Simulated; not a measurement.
# LiBr6HoCs2, PBE +U: a self-consistent calculation at fixed positions

Program: an electronic-structure code (development build), plane waves with its own PAW datasets. The cell is a known structure type with other elements put in, at an estimated volume. It was generated, and needn't be a real material.

## Input

Lengths are in Å, energies in eV and positions fractional. Keys for the starting density, mixing and convergence are left out.

```yaml
crystal:
  lattice:
    - [0.0, 5.53302037, 5.53302037]
    - [5.53302037, 0.0, 5.53302037]
    - [5.53302037, 5.53302037, 0.0]
  atoms:
    - { symbol: Li, position: [0.5, 0.5, 0.5] }
    - { symbol: Br, position: [0.7554, 0.2446, 0.2446] }
    - { symbol: Br, position: [0.2446, 0.7554, 0.2446] }
    - { symbol: Br, position: [0.2446, 0.7554, 0.7554] }
    - { symbol: Br, position: [0.7554, 0.2446, 0.7554] }
    - { symbol: Br, position: [0.2446, 0.2446, 0.7554] }
    - { symbol: Br, position: [0.7554, 0.7554, 0.2446] }
    - { symbol: Ho, position: [0.0, 0.0, 0.0], spin: 4.0 }
    - { symbol: Cs, position: [0.25, 0.25, 0.25] }
    - { symbol: Cs, position: [0.75, 0.75, 0.75] }
kpoints:
  mp_grid: { grid: [3, 3, 3], shift: [0.0, 0.0, 0.0] }
magnetization:
  spin_polarized: true
scf:
  occupations: { method: methfessel_paxton, width: 0.0149 }
hamiltonian:
  pseudopotentials: { kind: paw }
  xc: pbe
  hubbard:
    projectors: all-electron-ortho-atomic
    sites: [{ species: Ho, l: f, u_eff: 3.96 }]
basis:
  ecutwfc: 420
```

## Result

- Free energy: -39582.1744 eV per cell, -3958.2174 eV per atom (its zero depends on the PAW datasets)
- Energy extrapolated to zero smearing: -39582.1744 eV per cell
- Valence electrons: 84
- k-points at the start of the run: 14 (the crystal's symmetry wasn't imposed)
- Spin: collinear
- Total spin moment of the cell: about 4.0 μB

Electrons near each atom are the smooth valence density's integral over a sphere (radii in Å: Li 1.40, Br 1.40, Ho 1.40, Cs 1.40). The spheres may overlap, only waves up to 11 Å⁻¹ are summed, and the values aren't ionic charges. The spin moments are the program's own, from other spheres that don't overlap.

| Atom | Electrons | Spin moment, μB |
|---|---|---|
| Li 1 | 2.39 | 0.00 |
| Br 2 | 6.14 | 0.00 |
| Br 3 | 6.14 | 0.00 |
| Br 4 | 6.14 | 0.00 |
| Br 5 | 6.14 | 0.00 |
| Br 6 | 6.14 | 0.00 |
| Br 7 | 6.14 | 0.00 |
| Ho 8 | 18.83 | 3.94 |
| Cs 9 | 6.67 | 0.00 |
| Cs 10 | 6.67 | 0.00 |

Eigenvalues of the Hubbard occupation matrices (spin up; spin down):

- Ho 8 4f: 1.00 1.00 1.00 1.00 1.00 1.00 1.00; 0.00 0.03 0.03 0.03 1.00 1.00 1.00

Long-wave Fourier components of the smooth valence density, as its integral over the cell times exp(-iG·r), in electrons:

| h k l | d, Å | Re | Im |
|---|---|---|---|
| 0 0 1 | 6.389 | 17.2 | 0.00 |
| 0 1 0 | 6.389 | 17.2 | 0.00 |
| 1 0 0 | 6.389 | 17.2 | 0.00 |
| 1 1 1 | 6.389 | 17.2 | 0.00 |
| 0 1 1 | 5.533 | 18.6 | 0.00 |
| 1 0 1 | 5.533 | 18.6 | 0.00 |
| 1 1 0 | 5.533 | 18.6 | 0.00 |
| 0 1 -1 | 3.912 | 18.2 | 0.00 |
| 1 0 -1 | 3.912 | 18.2 | 0.00 |
| 1 1 2 | 3.912 | 18.2 | 0.00 |
| 1 2 1 | 3.912 | 18.2 | 0.00 |
| 1 -1 0 | 3.912 | 18.2 | 0.00 |
| 2 1 1 | 3.912 | 18.2 | 0.00 |
| 0 1 2 | 3.337 | 12.2 | 0.00 |

This state isn't known to be the ground state. An open f shell has many self-consistent states, and a run often ends in a higher one.
